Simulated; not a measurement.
# PdCl2, r2SCAN: a self-consistent calculation at fixed positions

Program: an electronic-structure code (development build), plane waves with its own PAW datasets. The cell is a known structure type with other elements put in, then strained and with its atoms displaced. It was generated, and needn't be a real material.

## Input

Lengths are in Å, energies in eV and positions fractional. Keys for the starting density, mixing and convergence are left out.

```yaml
crystal:
  lattice:
    - [3.629524, 0.004016, -0.00663]
    - [-1.811284, 3.15687, 0.0151]
    - [-0.010893, 0.022358, 5.975925]
  atoms:
    - { symbol: Pd, position: [0.916137, 0.958631, 0.004506] }
    - { symbol: Cl, position: [0.343482, 0.684013, 0.211261] }
    - { symbol: Cl, position: [0.649006, 0.314981, 0.75319] }
kpoints:
  mp_grid: { grid: [6, 6, 3], shift: [0.5, 0.0, 0.0] }
magnetization:
  spin_polarized: false
scf:
  occupations: { method: methfessel_paxton, width: 0.0442 }
  lower_state_search: "off"
hamiltonian:
  pseudopotentials: { kind: paw }
  xc: r2scan
basis:
  ecutwfc: 500
```

## Result

- Free energy: -9153.6024 eV per cell, -3051.2008 eV per atom (its zero depends on the PAW datasets)
- Energy extrapolated to zero smearing: -9153.6024 eV per cell
- Valence electrons: 32
- k-points at the start of the run: 54
- Spin: not polarised

Electrons near each atom are the smooth valence density's integral over a sphere (radii in Å: Pd 1.40, Cl 1.28). The spheres may overlap, only waves up to 11 Å⁻¹ are summed, and the values aren't ionic charges.

| Atom | Electrons |
|---|---|
| Pd 1 | 17.24 |
| Cl 2 | 6.31 |
| Cl 3 | 6.17 |

Long-wave Fourier components of the smooth valence density, as the integral over the cell of the density times exp(-iG·r), in electrons:

| h k l | d, Å | Re | Im |
|---|---|---|---|
| 0 0 1 | 5.976 | 17.3 | -0.24 |
| 0 1 0 | 3.159 | 8.67 | 3.08 |
| 1 0 0 | 3.150 | 6.11 | 5.94 |
| 1 -1 0 | 3.144 | 7.72 | 3.10 |
| 0 0 2 | 2.988 | 5.13 | -2.15 |
| 0 1 1 | 2.801 | 15.9 | 3.10 |
| 1 -1 -1 | 2.790 | 4.79 | 3.75 |
| 1 0 1 | 2.787 | 4.12 | 4.53 |
| 1 0 -1 | 2.786 | 13.8 | 5.39 |
| 0 1 -1 | 2.784 | 4.54 | 3.80 |
| 1 -1 1 | 2.775 | 15.3 | 3.18 |
| 0 1 2 | 2.179 | 10.4 | 2.20 |
| 1 -1 -2 | 2.173 | 8.86 | 2.50 |
| 1 0 2 | 2.168 | 8.53 | 4.05 |

This state isn't known to be the ground state.
